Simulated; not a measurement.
# C6Sc2Al6, a composed functional: a self-consistent calculation at fixed positions

Program: an electronic-structure code (development build), plane waves with its own PAW datasets. The cell matches entry 1541065 of the Crystallography Open Database, at 1.006 times its volume per atom.

## Input

Lengths are in Å, energies in eV and positions fractional. Keys for the starting density, mixing and convergence are left out.

```yaml
crystal:
  lattice:
    - [3.361605, 0.0, 0.0]
    - [-1.680803, 2.91124, 0.0]
    - [0.0, 0.0, 16.809028]
  atoms:
    - { symbol: C, position: [0.3333, 0.6667, 0.25] }
    - { symbol: C, position: [0.6666, 0.3333, 0.75] }
    - { symbol: C, position: [0.3333, 0.6667, 0.5876] }
    - { symbol: C, position: [0.6666, 0.3333, 0.0876] }
    - { symbol: C, position: [0.3333, 0.6667, 0.9124] }
    - { symbol: C, position: [0.6667, 0.3334, 0.4124] }
    - { symbol: Sc, position: [0.0, 0.0, 0.0] }
    - { symbol: Sc, position: [0.0, 0.0, 0.5] }
    - { symbol: Al, position: [0.3333, 0.6667, 0.1293] }
    - { symbol: Al, position: [0.6666, 0.3333, 0.6293] }
    - { symbol: Al, position: [0.3333, 0.6667, 0.3707] }
    - { symbol: Al, position: [0.6667, 0.3334, 0.8707] }
    - { symbol: Al, position: [0.3333, 0.6667, 0.75] }
    - { symbol: Al, position: [0.6666, 0.3333, 0.25] }
kpoints:
  mp_grid: { grid: [6, 6, 1], shift: [0.0, 0.0, 0.5] }
magnetization:
  spin_polarized: false
scf:
  occupations: { method: fermi_dirac }
  lower_state_search: "off"
hamiltonian:
  pseudopotentials: { kind: paw }
  xc: { exchange: { rpw86: 0.3, pbe: 0.7 }, correlation: pbe }
basis:
  ecutwfc: 420
```

## Result

- Free energy: -9044.8035 eV per cell, -646.0574 eV per atom (its zero depends on the PAW datasets)
- Energy extrapolated to zero smearing: -9044.7974 eV per cell
- Valence electrons: 64
- k-points at the start of the run: 20
- Spin: not polarised

Electrons near each atom are the smooth valence density's integral over a sphere (radii in Å: C 1.06, Sc 1.40, Al 1.40). The spheres may overlap, only waves up to 11 Å⁻¹ are summed, and the values aren't ionic charges.

| Atom | Electrons |
|---|---|
| C 1 | 4.17 |
| C 2 | 4.17 |
| C 3 | 3.88 |
| C 4 | 3.88 |
| C 5 | 3.88 |
| C 6 | 3.88 |
| Sc 7 | 9.74 |
| Sc 8 | 9.74 |
| Al 9 | 2.85 |
| Al 10 | 2.85 |
| Al 11 | 2.85 |
| Al 12 | 2.85 |
| Al 13 | 2.98 |
| Al 14 | 2.98 |

Long-wave Fourier components of the smooth valence density, as its integral over the cell times exp(-iG·r), in electrons:

| h k l | d, Å | Re | Im |
|---|---|---|---|
| 0 0 2 | 8.405 | 14.0 | 0.00 |
| 0 0 4 | 4.202 | 12.5 | 0.00 |
| 0 1 0 | 2.911 | 3.59 | 0.00 |
| 1 -1 0 | 2.911 | 3.58 | 0.00 |
| 1 0 0 | 2.911 | 3.58 | 0.00 |
| 0 1 1 | 2.869 | 0.27 | 0.00 |
| 0 1 -1 | 2.869 | -0.27 | 0.00 |
| 1 -1 1 | 2.869 | 0.27 | 0.00 |
| 1 -1 -1 | 2.869 | -0.27 | 0.00 |
| 1 0 1 | 2.869 | -0.27 | 0.00 |
| 1 0 -1 | 2.869 | 0.27 | 0.00 |
| 0 0 6 | 2.801 | -2.68 | 0.00 |
| 0 1 2 | 2.751 | 12.4 | 0.00 |
| 0 1 -2 | 2.751 | 12.4 | 0.00 |

This state isn't known to be the ground state.
